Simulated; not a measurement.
# Rh4Si4W4, a composed functional: a self-consistent calculation at fixed positions

Program: an electronic-structure code (development build), plane waves with its own PAW datasets. The cell is a known structure type with other elements put in, then strained and with its atoms displaced. It was generated, and needn't be a real material.

## Input

Lengths are in Å, energies in eV and positions fractional. Keys for the starting density, mixing and convergence are left out.

```yaml
crystal:
  lattice:
    - [6.271972, -0.138595, 0.166907]
    - [-0.081361, 3.703026, 0.037337]
    - [0.19065, 0.072649, 7.370348]
  atoms:
    - { symbol: Rh, position: [0.140413, 0.262854, 0.564966] }
    - { symbol: Rh, position: [0.350395, 0.745502, 0.059556] }
    - { symbol: Rh, position: [0.649582, 0.247791, 0.935468] }
    - { symbol: Rh, position: [0.856311, 0.744455, 0.444079] }
    - { symbol: Si, position: [0.769046, 0.248024, 0.628772] }
    - { symbol: Si, position: [0.729334, 0.756109, 0.131005] }
    - { symbol: Si, position: [0.260236, 0.253165, 0.87372] }
    - { symbol: Si, position: [0.233461, 0.764785, 0.360775] }
    - { symbol: W, position: [0.019031, 0.242766, 0.169993] }
    - { symbol: W, position: [0.482926, 0.75691, 0.672108] }
    - { symbol: W, position: [0.513318, 0.236628, 0.318098] }
    - { symbol: W, position: [0.9775, 0.763851, 0.822977] }
kpoints:
  mp_grid: { grid: [3, 5, 3], shift: [0.5, 0.0, 0.5] }
magnetization:
  spin_polarized: false
scf:
  occupations: { method: fermi_dirac }
  lower_state_search: "off"
hamiltonian:
  pseudopotentials: { kind: paw }
  xc: { exchange: r2scan, correlation: pbe }
basis:
  ecutwfc: 500
```

## Result

- Free energy: -69799.4284 eV per cell, -5816.6190 eV per atom (its zero depends on the PAW datasets)
- Energy extrapolated to zero smearing: -69799.2833 eV per cell
- Valence electrons: 140
- k-points at the start of the run: 23
- Spin: not polarised

Electrons near each atom are the smooth valence density's integral over a sphere (radii in Å: Rh 1.40, Si 1.40, W 1.40). The spheres may overlap, only waves up to 11 Å⁻¹ are summed, and the values aren't ionic charges.

| Atom | Electrons |
|---|---|
| Rh 1 | 16.73 |
| Rh 2 | 16.79 |
| Rh 3 | 16.73 |
| Rh 4 | 16.76 |
| Si 5 | 4.33 |
| Si 6 | 4.13 |
| Si 7 | 4.17 |
| Si 8 | 4.23 |
| W 9 | 12.33 |
| W 10 | 12.29 |
| W 11 | 12.36 |
| W 12 | 12.34 |

Long-wave Fourier components of the smooth valence density, as its integral over the cell times exp(-iG·r), in electrons:

| h k l | d, Å | Re | Im |
|---|---|---|---|
| 0 0 1 | 7.361 | 0.54 | 0.98 |
| 1 0 0 | 6.261 | 1.13 | 0.15 |
| 1 0 1 | 4.899 | -14.5 | 0.46 |
| 1 0 -1 | 4.649 | -11.8 | -1.44 |
| 0 1 0 | 3.700 | 1.00 | -0.01 |
| 0 0 2 | 3.681 | 14.1 | -1.62 |
| 0 1 1 | 3.335 | -6.36 | -1.11 |
| 0 1 -1 | 3.277 | 8.31 | -0.67 |
| 1 -1 0 | 3.250 | -0.83 | 1.16 |
| 1 0 2 | 3.249 | -21.4 | -0.45 |
| 2 0 0 | 3.130 | 13.5 | 0.46 |
| 1 1 0 | 3.124 | -0.56 | 0.50 |
| 1 0 -2 | 3.102 | 23.7 | 1.15 |
| 1 -1 1 | 2.982 | -26.2 | 0.64 |

This state isn't known to be the ground state.
